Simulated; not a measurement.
# C4O8, r2SCAN: a self-consistent calculation at fixed positions

Program: an electronic-structure code (development build), plane waves with its own PAW datasets. The cell is strained, with displaced atoms. It was generated, and needn't be a real material.

## Input

Lengths are in Å, energies in eV and positions fractional. Keys for the starting density, mixing and convergence are left out.

```yaml
crystal:
  lattice:
    - [5.67684325, -0.08040546, 0.01280963]
    - [-0.08040546, 5.72049416, -0.05278346]
    - [0.01280963, -0.05278346, 5.7828932]
  atoms:
    - { symbol: C, position: [0.98815907, 0.0033096, 0.00818034] }
    - { symbol: C, position: [0.49166688, 0.98933248, 0.49162066] }
    - { symbol: C, position: [0.48960562, 0.50517917, 0.99466661] }
    - { symbol: C, position: [0.98668256, 0.50946498, 0.49812567] }
    - { symbol: O, position: [0.11696964, 0.10780135, 0.0828309] }
    - { symbol: O, position: [0.40210111, 0.87980895, 0.61246996] }
    - { symbol: O, position: [0.61308692, 0.39454161, 0.88388644] }
    - { symbol: O, position: [0.90233058, 0.6111791, 0.3917134] }
    - { symbol: O, position: [0.91647439, 0.89220945, 0.88499722] }
    - { symbol: O, position: [0.60913663, 0.11686909, 0.37686374] }
    - { symbol: O, position: [0.39929877, 0.60800998, 0.13402016] }
    - { symbol: O, position: [0.10146145, 0.38625472, 0.59320919] }
kpoints:
  mp_grid: { grid: [3, 3, 3], shift: [0.0, 0.5, 0.0] }
magnetization:
  spin_polarized: false
scf:
  occupations: { method: fermi_dirac }
  lower_state_search: "off"
hamiltonian:
  pseudopotentials: { kind: paw }
  xc: r2scan
basis:
  ecutwfc: 500
```

## Result

- Free energy: -5544.1029 eV per cell, -462.0086 eV per atom (its zero depends on the PAW datasets)
- Energy extrapolated to zero smearing: -5544.1029 eV per cell
- Valence electrons: 64
- k-points at the start of the run: 14
- Spin: not polarised

Electrons near each atom are the smooth valence density's integral over a sphere (radii in Å: C 1.06, O 0.95). The spheres may overlap, only waves up to 11 Å⁻¹ are summed, and the values aren't ionic charges.

| Atom | Electrons |
|---|---|
| C 1 | 7.66 |
| C 2 | 6.44 |
| C 3 | 6.33 |
| C 4 | 7.25 |
| O 5 | 6.36 |
| O 6 | 6.23 |
| O 7 | 6.07 |
| O 8 | 6.42 |
| O 9 | 6.36 |
| O 10 | 6.00 |
| O 11 | 6.12 |
| O 12 | 6.14 |

Long-wave Fourier components of the smooth valence density, as its integral over the cell times exp(-iG·r), in electrons:

| h k l | d, Å | Re | Im |
|---|---|---|---|
| 0 0 1 | 5.782 | -0.32 | -0.47 |
| 0 1 0 | 5.718 | -0.33 | 0.41 |
| 1 0 0 | 5.675 | 0.47 | -0.29 |
| 0 1 -1 | 4.103 | 1.61 | -1.48 |
| 1 -1 0 | 4.086 | -0.01 | -0.43 |
| 1 0 1 | 4.059 | 0.14 | 0.72 |
| 1 0 -1 | 4.042 | 0.52 | -1.65 |
| 0 1 1 | 4.029 | 1.63 | -0.11 |
| 1 1 0 | 3.973 | 0.81 | -0.77 |
| 1 -1 1 | 3.362 | 27.6 | -0.18 |
| 1 -1 -1 | 3.312 | 25.8 | -2.19 |
| 1 1 -1 | 3.289 | 24.6 | -1.19 |
| 1 1 1 | 3.259 | 27.3 | 0.32 |
| 0 0 2 | 2.891 | 13.9 | 1.05 |

This state isn't known to be the ground state.
